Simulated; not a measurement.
# Pb2O7N2Br2, PBE: a self-consistent calculation at fixed positions

Program: an electronic-structure code (development build), plane waves with its own PAW datasets. The cell is a known structure type with other elements put in, at an estimated volume, with no exact symmetry. It was generated, and needn't be a real material.

## Input

Lengths are in Å, energies in eV and positions fractional. Keys for the starting density, mixing and convergence are left out.

```yaml
crystal:
  lattice:
    - [-5.68274985, -0.02018295, 0.00653718]
    - [-0.00620631, -0.02387933, 5.38735986]
    - [0.02628472, 8.20986161, 2.65705152]
  atoms:
    - { symbol: Pb, position: [0.002068, 0.121757, 0.755667] }
    - { symbol: Pb, position: [0.997295, 0.876361, 0.240972] }
    - { symbol: O, position: [0.500723, 0.292097, 0.763064] }
    - { symbol: O, position: [0.501577, 0.056837, 0.236495] }
    - { symbol: O, position: [0.284355, 0.672394, 0.623018] }
    - { symbol: O, position: [0.709463, 0.303348, 0.373786] }
    - { symbol: O, position: [0.715968, 0.677348, 0.624769] }
    - { symbol: O, position: [0.285949, 0.302873, 0.377409] }
    - { symbol: "N", position: [0.503149, 0.547286, 0.680379] }
    - { symbol: "N", position: [0.502595, 0.231093, 0.321322] }
    - { symbol: Br, position: [0.750959, 0.76179, 0.999195] }
    - { symbol: Br, position: [0.25056, 0.762896, 0.996761] }
    - { symbol: O, position: [0.001802, 0.279287, 0.003347] }
kpoints:
  mp_grid: { grid: [3, 4, 3], shift: [0.0, 0.5, 0.0] }
magnetization:
  spin_polarized: false
scf:
  occupations: { method: fermi_dirac, width: 0.0336 }
hamiltonian:
  pseudopotentials: { kind: paw }
  xc: pbe
basis:
  ecutwfc: 420
```

## Result

- Free energy: -34104.1256 eV per cell, -2623.3943 eV per atom (its zero depends on the PAW datasets)
- Energy extrapolated to zero smearing: -34104.1088 eV per cell
- Valence electrons: 94
- k-points at the start of the run: 18
- Spin: not polarised

Electrons near each atom are the smooth valence density's integral over a sphere (radii in Å: Pb 1.40, O 0.95, N 1.02, Br 1.40). The spheres may overlap, only waves up to 11 Å⁻¹ are summed, and the values aren't ionic charges.

| Atom | Electrons |
|---|---|
| Pb 1 | 11.77 |
| Pb 2 | 11.79 |
| O 3 | 5.72 |
| O 4 | 5.71 |
| O 5 | 5.59 |
| O 6 | 5.69 |
| O 7 | 5.61 |
| O 8 | 5.60 |
| N 9 | 5.52 |
| N 10 | 5.63 |
| Br 11 | 6.03 |
| Br 12 | 6.02 |
| O 13 | 5.32 |

Long-wave Fourier components of the smooth valence density, as its integral over the cell times exp(-iG·r), in electrons:

| h k l | d, Å | Re | Im |
|---|---|---|---|
| 0 0 1 | 8.221 | -0.12 | 0.03 |
| 1 0 0 | 5.683 | 3.57 | 0.14 |
| 0 1 0 | 5.133 | 6.97 | -5.77 |
| 0 1 1 | 5.106 | 7.58 | -5.39 |
| 1 0 -1 | 4.690 | 11.9 | -0.01 |
| 1 0 1 | 4.659 | 12.7 | 0.13 |
| 0 0 2 | 4.111 | -19.6 | -0.38 |
| 0 1 -1 | 3.859 | 8.82 | 14.2 |
| 0 1 2 | 3.825 | 8.23 | 13.8 |
| 1 1 0 | 3.817 | 13.1 | 4.62 |
| 1 -1 0 | 3.801 | 13.6 | -4.37 |
| 1 -1 -1 | 3.798 | 13.0 | -4.25 |
| 1 1 1 | 3.798 | 13.5 | 3.82 |
| 1 0 -2 | 3.342 | 1.29 | 0.25 |

This state isn't known to be the ground state.
